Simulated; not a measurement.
# CaO2, PBE: a self-consistent calculation at fixed positions

Program: an electronic-structure code (development build), plane waves with its own PAW datasets. The cell is a known structure type with other elements put in, at an estimated volume. It was generated, and needn't be a real material.

## Input

Lengths are in Å, energies in eV and positions fractional. Keys for the starting density, mixing and convergence are left out.

```yaml
crystal:
  lattice:
    - [0.0, 2.762482, 2.762482]
    - [2.762482, 0.0, 2.762482]
    - [2.762482, 2.762482, 0.0]
  atoms:
    - { symbol: Ca, position: [0.0, 0.0, 0.0] }
    - { symbol: O, position: [0.25, 0.25, 0.25] }
    - { symbol: O, position: [0.75, 0.75, 0.75] }
kpoints:
  mp_grid: { grid: [6, 6, 6], shift: [0.0, 0.0, 0.0] }
magnetization:
  spin_polarized: false
scf:
  occupations: { method: fermi_dirac, width: 0.0315 }
  lower_state_search: "off"
hamiltonian:
  pseudopotentials: { kind: paw }
  xc: pbe
basis:
  ecutwfc: 420
```

## Result

- Free energy: -2950.5683 eV per cell, -983.5228 eV per atom (its zero depends on the PAW datasets)
- Energy extrapolated to zero smearing: -2950.5548 eV per cell
- Valence electrons: 22
- k-points at the start of the run: 16
- Spin: not polarised

Electrons near each atom are the smooth valence density's integral over a sphere (radii in Å: Ca 1.40, O 0.95). The spheres may overlap, only waves up to 11 Å⁻¹ are summed, and the values aren't ionic charges.

| Atom | Electrons |
|---|---|
| Ca 1 | 8.62 |
| O 2 | 5.40 |
| O 3 | 5.40 |

Long-wave Fourier components of the smooth valence density, as the integral over the cell of the density times exp(-iG·r), in electrons:

| h k l | d, Å | Re | Im |
|---|---|---|---|
| 0 1 0 | 3.190 | 5.95 | 0.00 |
| 1 0 0 | 3.190 | 5.95 | 0.00 |
| 1 1 1 | 3.190 | 5.95 | 0.00 |
| 0 0 1 | 3.190 | 5.95 | 0.00 |
| 0 1 1 | 2.763 | -3.06 | 0.00 |
| 1 0 1 | 2.763 | -3.06 | 0.00 |
| 1 1 0 | 2.763 | -3.06 | 0.00 |
| 1 -1 0 | 1.953 | 9.14 | 0.00 |
| 1 2 1 | 1.953 | 9.14 | 0.00 |
| 2 1 1 | 1.953 | 9.14 | 0.00 |
| 0 1 -1 | 1.953 | 9.14 | 0.00 |
| 1 0 -1 | 1.953 | 9.14 | 0.00 |
| 1 1 2 | 1.953 | 9.14 | 0.00 |
| 0 2 1 | 1.666 | 2.57 | 0.00 |

This state isn't known to be the ground state.
